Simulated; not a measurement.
# KYbCl2, PBE +U with spin-orbit coupling: a self-consistent calculation at fixed positions

Program: an electronic-structure code (development build), plane waves with its own PAW datasets. The cell is disordered. It was generated, and needn't be a real material.

## Input

Lengths are in Å, energies in eV and positions fractional. Keys for the starting density, mixing and convergence are left out.

```yaml
crystal:
  lattice:
    - [4.586372, -1.187053, -0.417963]
    - [-0.422407, 4.98619, 0.070063]
    - [-0.324653, -0.343847, 5.102892]
  atoms:
    - { symbol: K, position: [0.425713, 0.347057, 0.878848] }
    - { symbol: Yb, position: [0.78475, 0.967467, 0.397205], spin: 1, spin_axis: [0.02308, 0.1726, -0.98472] }
    - { symbol: Cl, position: [0.074245, 0.741451, 0.963608] }
    - { symbol: Cl, position: [0.159543, 0.596693, 0.399677] }
kpoints:
  mp_grid: { grid: [4, 4, 4], shift: [0.5, 0.5, 0.0] }
magnetization:
  noncollinear: true
  spin_orbit: true
scf:
  occupations: { method: gaussian, width: 0.0407 }
hamiltonian:
  pseudopotentials: { kind: paw_fr }
  xc: pbe
  hubbard:
    projectors: all-electron-ortho-atomic
    sites: [{ species: Yb, l: f, u_eff: 6.5 }]
basis:
  ecutwfc: 420
```

## Result

- Free energy: -17511.0032 eV per cell, -4377.7508 eV per atom (its zero depends on the PAW datasets)
- Energy extrapolated to zero smearing: -17511.0027 eV per cell
- Valence electrons: 47
- k-points at the start of the run: 64
- Spin: spinor wavefunctions
- Total spin moment of the cell: about (0.0, 0.1, -0.2) μB

Electrons near each atom are the smooth valence density's integral over a sphere (radii in Å: K 1.40, Yb 1.40, Cl 1.28). The spheres may overlap, only waves up to 11 Å⁻¹ are summed, and the values aren't ionic charges. The spin moments are the program's own, under a smooth weight round each atom that overlaps its neighbours', so an atom can show some of a neighbour's spin and they needn't add up to the total.

| Atom | Electrons | Spin moment (x, y, z), μB |
|---|---|---|
| K 1 | 7.88 | 0.00, 0.00, -0.01 |
| Yb 2 | 21.99 | 0.00, 0.01, -0.03 |
| Cl 3 | 6.29 | 0.00, 0.00, -0.01 |
| Cl 4 | 6.29 | 0.00, 0.00, -0.01 |

Eigenvalues of the Hubbard occupation matrices (spin and orbital together):

- Yb 2 4f: 1.00 1.00 1.00 1.00 1.00 1.00 1.00 1.00 1.00 1.00 1.00 1.00 1.00 1.00

Long-wave Fourier components of the smooth valence density, as its integral over the cell times exp(-iG·r), in electrons:

| h k l | d, Å | Re | Im |
|---|---|---|---|
| 0 0 1 | 5.056 | -10.3 | -9.38 |
| 0 1 0 | 4.699 | 11.0 | 6.95 |
| 1 0 0 | 4.432 | 5.84 | 9.45 |
| 1 -1 0 | 3.970 | 6.34 | 11.9 |
| 1 0 -1 | 3.626 | -15.7 | -8.54 |
| 0 1 -1 | 3.623 | -19.8 | 6.82 |
| 0 1 1 | 3.286 | -7.78 | -14.5 |
| 1 -1 -1 | 3.214 | -14.0 | -19.5 |
| 1 0 1 | 3.101 | 5.45 | -19.7 |
| 1 -1 1 | 3.038 | 11.1 | -17.6 |
| 1 1 0 | 2.785 | 2.29 | 26.6 |
| 1 1 -1 | 2.618 | -5.91 | -9.30 |
| 0 0 2 | 2.528 | 7.50 | 22.2 |
| 1 -2 0 | 2.450 | 8.37 | 17.5 |

This state isn't known to be the ground state.
